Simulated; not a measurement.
# Sr2Mn2F8, r2SCAN: a self-consistent calculation at fixed positions

Program: an electronic-structure code (development build), plane waves with its own PAW datasets. The cell is a known structure type with other elements put in, at an estimated volume. It was generated, and needn't be a real material.

## Input

Lengths are in Å, energies in eV and positions fractional. Keys for the starting density, mixing and convergence are left out.

```yaml
crystal:
  lattice:
    - [3.9568, 0.0, 0.0]
    - [1.9784, -7.280432, 0.0]
    - [0.0, 0.0, -5.666355]
  atoms:
    - { symbol: Sr, position: [0.34183, 0.31634, 0.95382] }
    - { symbol: Sr, position: [0.65817, 0.68366, 0.45382] }
    - { symbol: Mn, position: [0.9165, 0.167, 0.4052] }
    - { symbol: Mn, position: [0.0835, 0.833, 0.9052] }
    - { symbol: F, position: [0.8398, 0.3204, 0.687] }
    - { symbol: F, position: [0.1602, 0.6796, 0.187] }
    - { symbol: F, position: [0.0327, 0.9346, 0.5709] }
    - { symbol: F, position: [0.9673, 0.0654, 0.0709] }
    - { symbol: F, position: [0.7999, 0.4002, 0.2131] }
    - { symbol: F, position: [0.2001, 0.5998, 0.7131] }
    - { symbol: F, position: [0.4157, 0.1686, 0.387] }
    - { symbol: F, position: [0.5843, 0.8314, 0.887] }
kpoints:
  mp_grid: { grid: [5, 3, 3], shift: [0.5, 0.0, 0.0] }
magnetization:
  spin_polarized: false
scf:
  occupations: { method: gaussian, width: 0.0129 }
  lower_state_search: "off"
hamiltonian:
  pseudopotentials: { kind: paw }
  xc: r2scan
basis:
  ecutwfc: 500
```

## Result

- Free energy: -21408.5573 eV per cell, -1784.0464 eV per atom (its zero depends on the PAW datasets)
- Energy extrapolated to zero smearing: -21408.5556 eV per cell
- Valence electrons: 106
- k-points at the start of the run: 16
- Spin: not polarised

Electrons near each atom are the smooth valence density's integral over a sphere (radii in Å: Sr 1.40, Mn 1.40, F 0.96). The spheres may overlap, only waves up to 11 Å⁻¹ are summed, and the values aren't ionic charges.

| Atom | Electrons |
|---|---|
| Sr 1 | 7.98 |
| Sr 2 | 7.98 |
| Mn 3 | 15.03 |
| Mn 4 | 15.03 |
| F 5 | 6.77 |
| F 6 | 6.77 |
| F 7 | 6.78 |
| F 8 | 6.78 |
| F 9 | 6.77 |
| F 10 | 6.77 |
| F 11 | 6.76 |
| F 12 | 6.76 |

Long-wave Fourier components of the smooth valence density, as its integral over the cell times exp(-iG·r), in electrons:

| h k l | d, Å | Re | Im |
|---|---|---|---|
| 0 1 0 | 7.280 | 9.26 | 0.00 |
| 0 1 1 | 4.472 | -14.6 | 12.7 |
| 0 1 -1 | 4.472 | 14.6 | 12.7 |
| 1 0 0 | 3.818 | 25.6 | 0.00 |
| 1 1 0 | 3.818 | 25.6 | 0.00 |
| 0 2 0 | 3.640 | -21.1 | 0.00 |
| 1 0 1 | 3.167 | 7.29 | -11.6 |
| 1 0 -1 | 3.167 | -7.29 | -11.6 |
| 1 1 1 | 3.167 | -7.29 | 11.6 |
| 1 1 -1 | 3.167 | 7.29 | 11.6 |
| 1 2 0 | 3.067 | -1.52 | 0.00 |
| 1 -1 0 | 3.067 | -1.52 | 0.00 |
| 0 2 1 | 3.063 | -19.6 | 20.7 |
| 0 2 -1 | 3.063 | 19.6 | 20.7 |

This state isn't known to be the ground state.
